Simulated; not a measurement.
# O8V2Se2, a composed functional: a self-consistent calculation at fixed positions

Program: an electronic-structure code (development build), plane waves with its own PAW datasets. The cell is a known structure type with other elements put in, then strained and with its atoms displaced. It was generated, and needn't be a real material.

## Input

Lengths are in Å, energies in eV and positions fractional. Keys for the starting density, mixing and convergence are left out.

```yaml
crystal:
  lattice:
    - [4.065924, 0.008959, 0.038898]
    - [-0.063729, 6.275595, 0.040941]
    - [-1.941377, -3.108248, 5.743869]
  atoms:
    - { symbol: O, position: [0.358183, 0.792846, 0.203536] }
    - { symbol: V, position: [0.357796, 0.109592, 0.219605] }
    - { symbol: O, position: [0.83381, 0.252497, 0.500726] }
    - { symbol: O, position: [0.682101, 0.057943, 0.096184] }
    - { symbol: O, position: [0.366707, 0.429297, 0.226654] }
    - { symbol: O, position: [0.834499, 0.756428, 0.504687] }
    - { symbol: Se, position: [0.885179, 0.369302, 0.763709] }
    - { symbol: V, position: [0.63007, 0.893295, 0.782699] }
    - { symbol: O, position: [0.106017, 0.958415, 0.907104] }
    - { symbol: O, position: [0.636812, 0.573845, 0.78409] }
    - { symbol: O, position: [0.622798, 0.199247, 0.770519] }
    - { symbol: Se, position: [0.636869, 0.612895, 0.250271] }
kpoints:
  mp_grid: { grid: [5, 3, 3], shift: [0.0, 0.5, 0.5] }
magnetization:
  spin_polarized: false
scf:
  occupations: { method: fermi_dirac, width: 0.0836 }
  lower_state_search: "off"
hamiltonian:
  pseudopotentials: { kind: paw }
  xc: { exchange: r2scan, correlation: pbe }
basis:
  ecutwfc: 500
```

## Result

- Free energy: -21330.2258 eV per cell, -1777.5188 eV per atom (its zero depends on the PAW datasets)
- Energy extrapolated to zero smearing: -21330.0783 eV per cell
- Valence electrons: 106
- k-points at the start of the run: 23
- Spin: not polarised

Electrons near each atom are the smooth valence density's integral over a sphere (radii in Å: O 0.95, V 1.40, Se 1.40). The spheres may overlap, only waves up to 11 Å⁻¹ are summed, and the values aren't ionic charges.

| Atom | Electrons |
|---|---|
| O 1 | 5.88 |
| V 2 | 13.19 |
| O 3 | 6.01 |
| O 4 | 5.81 |
| O 5 | 6.12 |
| O 6 | 6.09 |
| Se 7 | 18.50 |
| V 8 | 12.81 |
| O 9 | 5.74 |
| O 10 | 5.93 |
| O 11 | 6.09 |
| Se 12 | 18.61 |

Long-wave Fourier components of the smooth valence density, as its integral over the cell times exp(-iG·r), in electrons:

| h k l | d, Å | Re | Im |
|---|---|---|---|
| 0 0 1 | 5.783 | 8.11 | 0.15 |
| 0 1 0 | 5.545 | 0.97 | -1.61 |
| 0 1 -1 | 5.487 | 0.83 | -1.78 |
| 1 0 0 | 3.859 | -17.5 | 26.7 |
| 1 0 -1 | 3.811 | 15.3 | -26.8 |
| 1 -1 0 | 3.425 | -1.00 | -1.31 |
| 1 1 -1 | 3.399 | -0.30 | -0.99 |
| 0 1 1 | 3.303 | 16.2 | 1.25 |
| 0 1 -2 | 3.267 | 15.6 | 3.19 |
| 0 2 -1 | 3.138 | 43.7 | 2.13 |
| 1 1 0 | 2.961 | -5.59 | -18.1 |
| 1 -1 1 | 2.960 | -9.37 | -18.2 |
| 1 -1 -1 | 2.934 | 6.00 | 17.8 |
| 1 1 -2 | 2.901 | 3.74 | 17.8 |

This state isn't known to be the ground state.
